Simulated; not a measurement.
# PdBr2, a composed functional: a self-consistent calculation at fixed positions

Program: an electronic-structure code (development build), plane waves with its own PAW datasets. The cell is a known structure type with other elements put in, at an estimated volume. It was generated, and needn't be a real material.

## Input

Lengths are in Å, energies in eV and positions fractional. Keys for the starting density, mixing and convergence are left out.

```yaml
crystal:
  lattice:
    - [3.882223, 0.0, 0.0]
    - [-1.941111, 3.362106, 0.0]
    - [0.0, 0.0, 6.290827]
  atoms:
    - { symbol: Pd, position: [0.0, 0.0, 0.0] }
    - { symbol: Br, position: [0.33333, 0.66667, 0.25] }
    - { symbol: Br, position: [0.66667, 0.33333, 0.75] }
kpoints:
  mp_grid: { grid: [5, 5, 3], shift: [0.0, 0.0, 0.0] }
magnetization:
  spin_polarized: false
scf:
  occupations: { method: gaussian, width: 0.0315 }
  lower_state_search: "off"
hamiltonian:
  pseudopotentials: { kind: paw }
  xc: { exchange: r2scan, correlation: pbe }
basis:
  ecutwfc: 500
```

## Result

- Free energy: -12570.6489 eV per cell, -4190.2163 eV per atom (its zero depends on the PAW datasets)
- Energy extrapolated to zero smearing: -12570.6466 eV per cell
- Valence electrons: 32
- k-points at the start of the run: 12
- Spin: not polarised

Electrons near each atom are the smooth valence density's integral over a sphere (radii in Å: Pd 1.40, Br 1.40). The spheres may overlap, only waves up to 11 Å⁻¹ are summed, and the values aren't ionic charges.

| Atom | Electrons |
|---|---|
| Pd 1 | 16.93 |
| Br 2 | 6.01 |
| Br 3 | 6.01 |

Long-wave Fourier components of the smooth valence density, as the integral over the cell of the density times exp(-iG·r), in electrons:

| h k l | d, Å | Re | Im |
|---|---|---|---|
| 0 0 1 | 6.291 | 16.1 | 0.00 |
| 0 1 0 | 3.362 | 9.16 | 0.00 |
| 1 0 0 | 3.362 | 9.16 | 0.00 |
| 1 -1 0 | 3.362 | 9.16 | 0.00 |
| 0 0 2 | 3.145 | 5.90 | 0.00 |
| 0 1 1 | 2.965 | 16.2 | 0.00 |
| 0 1 -1 | 2.965 | 6.72 | 0.00 |
| 1 0 1 | 2.965 | 6.72 | 0.00 |
| 1 0 -1 | 2.965 | 16.2 | 0.00 |
| 1 -1 1 | 2.965 | 16.2 | 0.00 |
| 1 -1 -1 | 2.965 | 6.72 | 0.00 |
| 0 1 2 | 2.297 | 10.4 | 0.00 |
| 0 1 -2 | 2.297 | 10.4 | 0.00 |
| 1 0 2 | 2.297 | 10.4 | 0.00 |

This state isn't known to be the ground state.
